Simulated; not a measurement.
# O4Bi2K2, PBE: a self-consistent calculation at fixed positions

Program: an electronic-structure code (development build), plane waves with its own PAW datasets. The cell is strained, with displaced atoms. It was generated, and needn't be a real material.

## Input

Lengths are in Å, energies in eV and positions fractional. Keys for the starting density, mixing and convergence are left out.

```yaml
crystal:
  lattice:
    - [3.780234, 4.04709, 0.048987]
    - [3.716791, -3.984225, 0.018064]
    - [3.231264, 0.00827, -4.907108]
  atoms:
    - { symbol: O, position: [0.524885, 0.902558, 0.728099] }
    - { symbol: O, position: [0.094696, 0.468359, 0.766102] }
    - { symbol: O, position: [0.465101, 0.084693, 0.262868] }
    - { symbol: O, position: [0.917822, 0.532283, 0.217717] }
    - { symbol: Bi, position: [0.161233, 0.875494, 0.7433] }
    - { symbol: Bi, position: [0.862628, 0.156235, 0.239914] }
    - { symbol: K, position: [0.63469, 0.390154, 0.736555] }
    - { symbol: K, position: [0.380046, 0.634725, 0.238603] }
kpoints:
  mp_grid: { grid: [4, 4, 4], shift: [0.5, 0.0, 0.0] }
magnetization:
  spin_polarized: false
scf:
  occupations: { method: fermi_dirac }
  lower_state_search: "off"
hamiltonian:
  pseudopotentials: { kind: paw }
  xc: pbe
basis:
  ecutwfc: 420
```

## Result

- Free energy: -30138.2818 eV per cell, -3767.2852 eV per atom (its zero depends on the PAW datasets)
- Energy extrapolated to zero smearing: -30138.2817 eV per cell
- Valence electrons: 72
- k-points at the start of the run: 32
- Spin: not polarised

Electrons near each atom are the smooth valence density's integral over a sphere (radii in Å: O 0.95, Bi 1.40, K 1.40). The spheres may overlap, only waves up to 11 Å⁻¹ are summed, and the values aren't ionic charges.

| Atom | Electrons |
|---|---|
| O 1 | 5.67 |
| O 2 | 5.59 |
| O 3 | 5.60 |
| O 4 | 5.66 |
| Bi 5 | 12.91 |
| Bi 6 | 12.89 |
| K 7 | 7.92 |
| K 8 | 7.94 |

Long-wave Fourier components of the smooth valence density, as the integral over the cell of the density times exp(-iG·r), in electrons:

| h k l | d, Å | Re | Im |
|---|---|---|---|
| 1 0 0 | 4.999 | 2.16 | -1.28 |
| 0 0 1 | 4.936 | 0.62 | 0.06 |
| 0 1 0 | 4.913 | 2.71 | -0.24 |
| 1 0 1 | 4.635 | 14.3 | -0.64 |
| 0 1 1 | 4.603 | -13.4 | 0.31 |
| 1 -1 0 | 4.015 | -20.0 | 0.26 |
| 1 1 1 | 3.724 | 1.43 | 0.28 |
| 1 1 0 | 3.149 | 9.12 | -4.39 |
| 1 -1 -1 | 3.126 | -14.0 | 0.19 |
| 1 -1 1 | 3.103 | 13.1 | 2.13 |
| 1 0 -1 | 2.941 | -5.97 | 0.98 |
| 0 1 -1 | 2.914 | 5.87 | -0.53 |
| 1 1 2 | 2.824 | -10.4 | 2.03 |
| 2 0 1 | 2.752 | 33.3 | -1.42 |

This state isn't known to be the ground state.
